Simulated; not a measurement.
# InNSc3, HSE06 with spin-orbit coupling: a self-consistent calculation at fixed positions

Program: an electronic-structure code (development build), plane waves with its own PAW datasets. The cell matches entry 1533894 of the Crystallography Open Database, at 1.048 times its volume per atom.

## Input

Lengths are in Å, energies in eV and positions fractional. Keys for the starting density, mixing and convergence are left out.

```yaml
crystal:
  lattice:
    - [4.518137, 0.0, 0.0]
    - [0.0, 4.518137, 0.0]
    - [0.0, 0.0, 4.518137]
  atoms:
    - { symbol: In, position: [0.0, 0.0, 0.0] }
    - { symbol: "N", position: [0.5, 0.5, 0.5] }
    - { symbol: Sc, position: [0.5, 0.5, 0.0] }
    - { symbol: Sc, position: [0.0, 0.5, 0.5] }
    - { symbol: Sc, position: [0.5, 0.0, 0.5] }
kpoints:
  mp_grid: { grid: [2, 2, 2], shift: [0, 0, 0] }
magnetization:
  noncollinear: true
  spin_orbit: true
scf:
  occupations: { method: fermi_dirac }
hamiltonian:
  pseudopotentials: { kind: paw_fr }
  xc: hse06
basis:
  ecutwfc: 420
```

## Result

The hybrid ran on the mesh above. Its free energy and density were then corrected to a 4×4×4 mesh, by adding the change that a PBE run showed between the two meshes.

- Free energy: -12397.0551 eV per cell, -2479.4110 eV per atom (its zero depends on the PAW datasets)
- Valence electrons: 51
- k-points at the start of the run: 4
- Spin: spinor wavefunctions, with every site's spin moment under 0.01 μB

Electrons near each atom are the smooth valence density's integral over a sphere (radii in Å: In 1.40, N 1.02, Sc 1.40). The spheres may overlap, only waves up to 11 Å⁻¹ are summed, and the values aren't ionic charges.

| Atom | Electrons |
|---|---|
| In 1 | 11.62 |
| N 2 | 4.90 |
| Sc 3 | 9.58 |
| Sc 4 | 9.58 |
| Sc 5 | 9.58 |

Long-wave Fourier components of the smooth valence density, as its integral over the cell times exp(-iG·r), in electrons:

| h k l | d, Å | Re | Im |
|---|---|---|---|
| 0 0 1 | 4.518 | -2.51 | 0.00 |
| 0 1 0 | 4.518 | -2.51 | 0.00 |
| 1 0 0 | 4.518 | -2.51 | 0.00 |
| 0 1 1 | 3.195 | 5.07 | 0.00 |
| 0 1 -1 | 3.195 | 5.07 | 0.00 |
| 1 0 1 | 3.195 | 5.07 | 0.00 |
| 1 0 -1 | 3.195 | 5.07 | 0.00 |
| 1 1 0 | 3.195 | 5.07 | 0.00 |
| 1 -1 0 | 3.195 | 5.07 | 0.00 |
| 1 1 1 | 2.608 | 20.0 | 0.00 |
| 1 1 -1 | 2.608 | 20.0 | 0.00 |
| 1 -1 1 | 2.608 | 20.0 | 0.00 |
| 1 -1 -1 | 2.608 | 20.0 | 0.00 |
| 0 0 2 | 2.259 | 22.3 | 0.00 |

This state isn't known to be the ground state.
